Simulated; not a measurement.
# CeIn3Ca2Tl6, PBE: a self-consistent calculation at fixed positions

Program: an electronic-structure code (development build), plane waves with its own PAW datasets. The cell is a stack of two films. It was generated, and needn't be a real material.

## Input

Lengths are in Å, energies in eV and positions fractional. Keys for the starting density, mixing and convergence are left out.

```yaml
crystal:
  lattice:
    - [4.867073, 0.047281, 0.005554]
    - [-0.047281, -4.778621, 0.051719]
    - [0.017473, -0.162697, 15.540663]
  atoms:
    - { symbol: Ce, position: [0.467021, 0.772849, 0.232144] }
    - { symbol: In, position: [0.951272, 0.315135, 0.231362] }
    - { symbol: In, position: [0.995166, 0.79518, 0.065803] }
    - { symbol: In, position: [0.441766, 0.339612, 0.061553] }
    - { symbol: Ca, position: [0.470623, 0.566144, 0.558915] }
    - { symbol: Ca, position: [0.441558, 0.504916, 0.907595] }
    - { symbol: Tl, position: [0.424937, 0.069757, 0.417298] }
    - { symbol: Tl, position: [0.436569, 0.047497, 0.729845] }
    - { symbol: Tl, position: [0.876337, 0.041189, 0.564471] }
    - { symbol: Tl, position: [0.925111, 0.018268, 0.892459] }
    - { symbol: Tl, position: [0.975385, 0.565239, 0.410052] }
    - { symbol: Tl, position: [0.938408, 0.529956, 0.727766] }
kpoints:
  mp_grid: { grid: [4, 4, 2], shift: [0.0, 0.0, 0.0] }
magnetization:
  spin_polarized: false
scf:
  occupations: { method: fermi_dirac }
  lower_state_search: "off"
hamiltonian:
  pseudopotentials: { kind: paw }
  xc: pbe
basis:
  ecutwfc: 420
```

## Result

- Free energy: -95668.5952 eV per cell, -7972.3829 eV per atom (its zero depends on the PAW datasets)
- Energy extrapolated to zero smearing: -95668.3473 eV per cell
- Valence electrons: 149
- k-points at the start of the run: 20
- Spin: not polarised

Electrons near each atom are the smooth valence density's integral over a sphere (radii in Å: Ce 1.40, In 1.40, Ca 1.40, Tl 1.40). The spheres may overlap, only waves up to 11 Å⁻¹ are summed, and the values aren't ionic charges.

| Atom | Electrons |
|---|---|
| Ce 1 | 9.26 |
| In 2 | 11.42 |
| In 3 | 11.38 |
| In 4 | 11.50 |
| Ca 5 | 8.43 |
| Ca 6 | 8.52 |
| Tl 7 | 11.31 |
| Tl 8 | 11.25 |
| Tl 9 | 11.31 |
| Tl 10 | 11.30 |
| Tl 11 | 11.28 |
| Tl 12 | 11.24 |

Long-wave Fourier components of the smooth valence density, as its integral over the cell times exp(-iG·r), in electrons:

| h k l | d, Å | Re | Im |
|---|---|---|---|
| 0 0 1 | 15.538 | -1.57 | -0.18 |
| 0 0 2 | 7.769 | 4.10 | -2.38 |
| 0 0 3 | 5.179 | -2.48 | -7.70 |
| 1 0 0 | 4.866 | 5.16 | 2.42 |
| 0 1 0 | 4.777 | -0.91 | -2.20 |
| 1 0 1 | 4.647 | -3.13 | -5.79 |
| 1 0 -1 | 4.641 | 6.03 | -2.50 |
| 0 1 1 | 4.594 | -3.15 | 7.11 |
| 0 1 -1 | 4.539 | -4.15 | -7.20 |
| 1 0 2 | 4.129 | -1.28 | -0.26 |
| 1 0 -2 | 4.119 | -6.43 | -3.04 |
| 0 1 2 | 4.109 | 3.69 | 5.57 |
| 0 1 -2 | 4.031 | 0.71 | 0.71 |
| 0 0 4 | 3.885 | 6.52 | 5.10 |

This state isn't known to be the ground state.
